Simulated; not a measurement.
# V2Si2Pr, a composed functional: a self-consistent calculation at fixed positions

Program: an electronic-structure code (development build), plane waves with its own PAW datasets. The cell is a known structure type with other elements put in, at an estimated volume. It was generated, and needn't be a real material.

## Input

Lengths are in Å, energies in eV and positions fractional. Keys for the starting density, mixing and convergence are left out.

```yaml
crystal:
  lattice:
    - [0.0, 4.226164, 0.0]
    - [4.226164, 0.0, 0.0]
    - [2.113082, 2.113082, -4.946715]
  atoms:
    - { symbol: V, position: [0.75, 0.25, 0.5] }
    - { symbol: V, position: [0.25, 0.75, 0.5] }
    - { symbol: Si, position: [0.375, 0.375, 0.25] }
    - { symbol: Si, position: [0.625, 0.625, 0.75] }
    - { symbol: Pr, position: [0.0, 0.0, 0.0] }
kpoints:
  mp_grid: { grid: [5, 5, 4], shift: [0.5, 0.5, 0.5] }
magnetization:
  spin_polarized: false
scf:
  occupations: { method: cold, width: 0.0938 }
  lower_state_search: "off"
hamiltonian:
  pseudopotentials: { kind: paw }
  xc: { exchange: { slater: 0.8, b88: 0.2 }, correlation: pbesol }
basis:
  ecutwfc: 420
```

## Result

- Free energy: -13677.3406 eV per cell, -2735.4681 eV per atom (its zero depends on the PAW datasets)
- Energy extrapolated to zero smearing: -13677.3314 eV per cell
- Valence electrons: 47
- k-points at the start of the run: 30
- Spin: not polarised

Electrons near each atom are the smooth valence density's integral over a sphere (radii in Å: V 1.40, Si 1.40, Pr 1.40). The spheres may overlap, only waves up to 11 Å⁻¹ are summed, and the values aren't ionic charges.

| Atom | Electrons |
|---|---|
| V 1 | 12.35 |
| V 2 | 12.35 |
| Si 3 | 3.68 |
| Si 4 | 3.68 |
| Pr 5 | 10.40 |

Long-wave Fourier components of the smooth valence density, as its integral over the cell times exp(-iG·r), in electrons:

| h k l | d, Å | Re | Im |
|---|---|---|---|
| 0 0 1 | 4.947 | -12.5 | 0.00 |
| 0 1 0 | 3.886 | 4.89 | 0.00 |
| 0 1 1 | 3.886 | 4.89 | 0.00 |
| 1 0 0 | 3.886 | 4.89 | 0.00 |
| 1 0 1 | 3.886 | 4.89 | 0.00 |
| 1 1 1 | 2.988 | -8.95 | 0.00 |
| 1 -1 0 | 2.988 | -8.95 | 0.00 |
| 0 1 2 | 2.600 | 5.35 | 0.00 |
| 0 1 -1 | 2.600 | 5.35 | 0.00 |
| 1 0 2 | 2.600 | 5.35 | 0.00 |
| 1 0 -1 | 2.600 | 5.35 | 0.00 |
| 1 1 0 | 2.558 | 18.7 | 0.00 |
| 1 1 2 | 2.558 | 18.7 | 0.00 |
| 1 -1 1 | 2.558 | 18.7 | 0.00 |

This state isn't known to be the ground state.
